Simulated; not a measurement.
# F8Li2Pd2, PBE: a self-consistent calculation at fixed positions

Program: an electronic-structure code (development build), plane waves with its own PAW datasets. The cell is a known structure type with other elements put in, at an estimated volume. It was generated, and needn't be a real material.

## Input

Lengths are in Å, energies in eV and positions fractional. Keys for the starting density, mixing and convergence are left out.

```yaml
crystal:
  lattice:
    - [0.0, 5.250432, 0.0]
    - [5.250432, 0.0, 0.0]
    - [2.625216, 2.625216, -4.987472]
  atoms:
    - { symbol: F, position: [0.785, 0.285, 0.764] }
    - { symbol: F, position: [0.285, 0.451, 0.764] }
    - { symbol: F, position: [0.451, 0.951, 0.764] }
    - { symbol: F, position: [0.951, 0.785, 0.764] }
    - { symbol: F, position: [0.715, 0.549, 0.236] }
    - { symbol: F, position: [0.215, 0.715, 0.236] }
    - { symbol: F, position: [0.049, 0.215, 0.236] }
    - { symbol: F, position: [0.549, 0.049, 0.236] }
    - { symbol: Li, position: [0.25, 0.25, 0.5] }
    - { symbol: Li, position: [0.75, 0.75, 0.5] }
    - { symbol: Pd, position: [0.5, 0.0, 0.0] }
    - { symbol: Pd, position: [0.0, 0.5, 0.0] }
kpoints:
  mp_grid: { grid: [4, 4, 4], shift: [0.0, 0.0, 0.5] }
magnetization:
  spin_polarized: false
scf:
  occupations: { method: fermi_dirac }
  lower_state_search: "off"
hamiltonian:
  pseudopotentials: { kind: paw }
  xc: pbe
basis:
  ecutwfc: 420
```

## Result

- Free energy: -20814.8318 eV per cell, -1734.5693 eV per atom (its zero depends on the PAW datasets)
- Energy extrapolated to zero smearing: -20814.7319 eV per cell
- Valence electrons: 98
- k-points at the start of the run: 11
- Spin: not polarised

Electrons near each atom are the smooth valence density's integral over a sphere (radii in Å: F 0.96, Li 1.40, Pd 1.40). The spheres may overlap, only waves up to 11 Å⁻¹ are summed, and the values aren't ionic charges.

| Atom | Electrons |
|---|---|
| F 1 | 6.86 |
| F 2 | 6.86 |
| F 3 | 6.86 |
| F 4 | 6.86 |
| F 5 | 6.86 |
| F 6 | 6.86 |
| F 7 | 6.86 |
| F 8 | 6.86 |
| Li 9 | 2.44 |
| Li 10 | 2.44 |
| Pd 11 | 19.85 |
| Pd 12 | 19.85 |

Long-wave Fourier components of the smooth valence density, as its integral over the cell times exp(-iG·r), in electrons:

| h k l | d, Å | Re | Im |
|---|---|---|---|
| 0 0 1 | 4.987 | 29.8 | 0.00 |
| 1 1 1 | 3.713 | -34.1 | 0.00 |
| 1 -1 0 | 3.713 | -34.1 | 0.00 |
| 1 1 0 | 2.978 | -27.3 | 0.00 |
| 1 1 2 | 2.978 | -27.3 | 0.00 |
| 1 -1 1 | 2.978 | -27.3 | 0.00 |
| 1 -1 -1 | 2.978 | -27.3 | 0.00 |
| 0 2 1 | 2.625 | 3.38 | 0.00 |
| 2 0 1 | 2.625 | 3.38 | 0.00 |
| 0 0 2 | 2.494 | -15.5 | 0.00 |
| 0 2 0 | 2.323 | 13.1 | 0.00 |
| 0 2 2 | 2.323 | 13.1 | 0.00 |
| 2 0 0 | 2.323 | 13.1 | 0.00 |
| 2 0 2 | 2.323 | 13.1 | 0.00 |

This state isn't known to be the ground state.
